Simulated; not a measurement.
# O6Nd2Si2, r2SCAN: a self-consistent calculation at fixed positions

Program: an electronic-structure code (development build), plane waves with its own PAW datasets. The cell is a known structure type with other elements put in, at an estimated volume. It was generated, and needn't be a real material.

## Input

Lengths are in Å, energies in eV and positions fractional. Keys for the starting density, mixing and convergence are left out.

```yaml
crystal:
  lattice:
    - [3.923837, 0.0, 0.0]
    - [0.0, 7.847674, 0.0]
    - [0.0, 0.0, 3.923837]
  atoms:
    - { symbol: O, position: [0.5, 0.25, 0.0] }
    - { symbol: O, position: [0.5, 0.75, 0.0] }
    - { symbol: O, position: [0.0, 0.25, 0.5] }
    - { symbol: O, position: [0.0, 0.75, 0.5] }
    - { symbol: O, position: [0.5, 0.0, 0.5] }
    - { symbol: O, position: [0.5, 0.5, 0.5] }
    - { symbol: Nd, position: [0.0, 0.0, 0.0], spin: 3.0 }
    - { symbol: Nd, position: [0.0, 0.5, 0.0], spin: 3.0 }
    - { symbol: Si, position: [0.5, 0.25, 0.5] }
    - { symbol: Si, position: [0.5, 0.75, 0.5] }
kpoints:
  mp_grid: { grid: [5, 3, 5], shift: [0.0, 0.0, 0.0] }
magnetization:
  spin_polarized: true
scf:
  occupations: { method: fermi_dirac }
hamiltonian:
  pseudopotentials: { kind: paw }
  xc: r2scan
basis:
  ecutwfc: 500
```

## Result

- Free energy: -19392.4668 eV per cell, -1939.2467 eV per atom (its zero depends on the PAW datasets)
- Energy extrapolated to zero smearing: -19392.3947 eV per cell
- Valence electrons: 72
- k-points at the start of the run: 38 (the crystal's symmetry wasn't imposed)
- Spin: collinear
- Total spin moment of the cell: about 7.3 μB

Electrons near each atom are the smooth valence density's integral over a sphere (radii in Å: O 0.95, Nd 1.40, Si 1.40). The spheres may overlap, only waves up to 11 Å⁻¹ are summed, and the values aren't ionic charges. The spin moments are the program's own, from other spheres that don't overlap.

| Atom | Electrons | Spin moment, μB |
|---|---|---|
| O 1 | 5.74 | -0.01 |
| O 2 | 5.74 | -0.01 |
| O 3 | 5.74 | -0.01 |
| O 4 | 5.74 | -0.01 |
| O 5 | 5.74 | -0.01 |
| O 6 | 5.74 | -0.01 |
| Nd 7 | 11.52 | 3.53 |
| Nd 8 | 11.52 | 3.53 |
| Si 9 | 4.16 | 0.00 |
| Si 10 | 4.16 | 0.00 |

Long-wave Fourier components of the smooth valence density, as its integral over the cell times exp(-iG·r), in electrons:

| h k l | d, Å | Re | Im |
|---|---|---|---|
| 0 0 1 | 3.924 | 3.89 | 0.00 |
| 0 2 0 | 3.924 | 3.88 | 0.00 |
| 1 0 0 | 3.924 | 3.89 | 0.00 |
| 0 2 1 | 2.775 | 4.82 | 0.00 |
| 0 2 -1 | 2.775 | 4.82 | 0.00 |
| 1 0 1 | 2.775 | 4.83 | 0.00 |
| 1 0 -1 | 2.775 | 4.82 | 0.00 |
| 1 2 0 | 2.775 | 4.82 | 0.00 |
| 1 -2 0 | 2.775 | 4.82 | 0.00 |
| 1 2 1 | 2.265 | 29.7 | 0.00 |
| 1 2 -1 | 2.265 | 29.6 | 0.00 |
| 1 -2 1 | 2.265 | 29.7 | 0.00 |
| 1 -2 -1 | 2.265 | 29.6 | 0.00 |
| 0 0 2 | 1.962 | 24.0 | 0.00 |

This state isn't known to be the ground state. An open f shell has many self-consistent states, and a run often ends in a higher one.
